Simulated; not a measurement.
# O8As2Tb2, PBE: a self-consistent calculation at fixed positions

Program: an electronic-structure code (development build), plane waves with its own PAW datasets. The cell is strained, with displaced atoms. It was generated, and needn't be a real material.

## Input

Lengths are in Å, energies in eV and positions fractional. Keys for the starting density, mixing and convergence are left out.

```yaml
crystal:
  lattice:
    - [-3.473915, 3.364284, 3.19513]
    - [3.514145, -3.474253, 3.36356]
    - [3.441999, 3.442338, -3.318447]
  atoms:
    - { symbol: O, position: [0.487187, 0.326246, 0.18683] }
    - { symbol: O, position: [0.076355, 0.398444, 0.31847] }
    - { symbol: O, position: [0.123121, 0.313321, 0.821468] }
    - { symbol: O, position: [0.021037, 0.717962, 0.630454] }
    - { symbol: O, position: [0.263057, 0.929946, 0.30803] }
    - { symbol: O, position: [0.660282, 0.459465, 0.807019] }
    - { symbol: O, position: [0.584771, 0.896465, 0.692981] }
    - { symbol: O, position: [0.66582, 0.856393, 0.185342] }
    - { symbol: As, position: [0.463165, 0.499603, 0.945528] }
    - { symbol: As, position: [0.262072, 0.749231, 0.479485] }
    - { symbol: Tb, position: [0.993477, 0.984805, 0.983859] }
    - { symbol: Tb, position: [0.738988, 0.288297, 0.481209] }
kpoints:
  mp_grid: { grid: [4, 4, 4], shift: [0.0, 0.0, 0.5] }
magnetization:
  spin_polarized: false
scf:
  occupations: { method: fermi_dirac }
  lower_state_search: "off"
hamiltonian:
  pseudopotentials: { kind: paw }
  xc: pbe
basis:
  ecutwfc: 420
```

## Result

- Free energy: -34132.3653 eV per cell, -2844.3638 eV per atom (its zero depends on the PAW datasets)
- Energy extrapolated to zero smearing: -34131.5390 eV per cell
- Valence electrons: 116
- k-points at the start of the run: 32
- Spin: not polarised

Electrons near each atom are the smooth valence density's integral over a sphere (radii in Å: O 0.95, As 1.40, Tb 1.40). The spheres may overlap, only waves up to 11 Å⁻¹ are summed, and the values aren't ionic charges.

| Atom | Electrons |
|---|---|
| O 1 | 5.71 |
| O 2 | 5.80 |
| O 3 | 5.88 |
| O 4 | 5.74 |
| O 5 | 5.82 |
| O 6 | 5.85 |
| O 7 | 5.99 |
| O 8 | 5.70 |
| As 9 | 16.44 |
| As 10 | 16.94 |
| Tb 11 | 16.92 |
| Tb 12 | 17.20 |

Long-wave Fourier components of the smooth valence density, as its integral over the cell times exp(-iG·r), in electrons:

| h k l | d, Å | Re | Im |
|---|---|---|---|
| 1 -1 0 | 4.886 | -0.01 | -1.30 |
| 0 0 1 | 4.842 | -1.91 | 1.18 |
| 0 1 -1 | 4.805 | 6.81 | 3.78 |
| 0 1 0 | 4.800 | -3.55 | -0.25 |
| 1 0 -1 | 4.741 | 4.56 | -2.43 |
| 1 0 0 | 4.641 | -0.92 | -0.12 |
| 1 -1 -1 | 3.478 | 52.9 | -1.44 |
| 1 -1 1 | 3.402 | 49.6 | 14.0 |
| 1 1 -1 | 3.278 | 0.51 | 3.78 |
| 1 -2 0 | 2.838 | 3.25 | 4.97 |
| 1 -2 1 | 2.818 | -10.2 | -10.8 |
| 1 0 -2 | 2.797 | -1.85 | -2.32 |
| 0 1 -2 | 2.789 | -8.61 | 11.7 |
| 0 1 1 | 2.787 | 0.14 | -8.86 |

This state isn't known to be the ground state.
